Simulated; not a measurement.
# F8, r2SCAN: a self-consistent calculation at fixed positions

Program: an electronic-structure code (development build), plane waves with its own PAW datasets. The cell is strained, with displaced atoms. It was generated, and needn't be a real material.

## Input

Lengths are in Å, energies in eV and positions fractional. Keys for the starting density, mixing and convergence are left out.

```yaml
crystal:
  lattice:
    - [6.859258, -0.121933, 0.104899]
    - [-0.121933, 6.589798, -0.019575]
    - [0.104899, -0.019575, 6.662852]
  atoms:
    - { symbol: F, position: [0.98522, 0.003064, 0.996716] }
    - { symbol: F, position: [0.490852, 0.50317, 0.488399] }
    - { symbol: F, position: [0.256521, 0.506014, 0.98483] }
    - { symbol: F, position: [0.036006, 0.726274, 0.506102] }
    - { symbol: F, position: [0.760984, 0.490744, 0.01678] }
    - { symbol: F, position: [0.020474, 0.277914, 0.471289] }
    - { symbol: F, position: [0.489879, 0.994922, 0.740377] }
    - { symbol: F, position: [0.506069, 0.017969, 0.243744] }
kpoints:
  mp_grid: { grid: [3, 3, 3], shift: [0.5, 0.0, 0.0] }
magnetization:
  spin_polarized: false
scf:
  occupations: { method: fermi_dirac, width: 0.0129 }
  lower_state_search: "off"
hamiltonian:
  pseudopotentials: { kind: paw }
  xc: r2scan
basis:
  ecutwfc: 500
```

## Result

- Free energy: -6438.1629 eV per cell, -804.7704 eV per atom (its zero depends on the PAW datasets)
- Energy extrapolated to zero smearing: -6438.1009 eV per cell
- Valence electrons: 56
- k-points at the start of the run: 14
- Spin: not polarised

Electrons near each atom are the smooth valence density's integral over a sphere (radii in Å: F 0.96). The spheres may overlap, only waves up to 11 Å⁻¹ are summed, and the values aren't ionic charges.

| Atom | Electrons |
|---|---|
| F 1 | 6.25 |
| F 2 | 6.25 |
| F 3 | 6.25 |
| F 4 | 6.25 |
| F 5 | 6.25 |
| F 6 | 6.25 |
| F 7 | 6.25 |
| F 8 | 6.25 |

Long-wave Fourier components of the smooth valence density, as its integral over the cell times exp(-iG·r), in electrons:

| h k l | d, Å | Re | Im |
|---|---|---|---|
| 1 0 0 | 6.853 | -0.04 | -2.28 |
| 0 0 1 | 6.660 | -0.07 | -1.35 |
| 0 1 0 | 6.587 | -2.16 | -0.63 |
| 1 0 1 | 4.852 | 2.33 | 2.79 |
| 1 -1 0 | 4.837 | -3.40 | 1.00 |
| 1 0 -1 | 4.704 | -1.16 | 3.47 |
| 0 1 -1 | 4.695 | 4.19 | -1.36 |
| 0 1 1 | 4.671 | -0.35 | 0.30 |
| 1 1 0 | 4.665 | -0.88 | 1.28 |
| 1 -1 1 | 3.962 | 1.69 | -0.33 |
| 1 -1 -1 | 3.867 | 1.97 | 0.20 |
| 1 1 1 | 3.853 | 0.85 | -0.03 |
| 1 1 -1 | 3.790 | 2.74 | -0.12 |
| 2 0 0 | 3.427 | 21.5 | -0.67 |

This state isn't known to be the ground state.
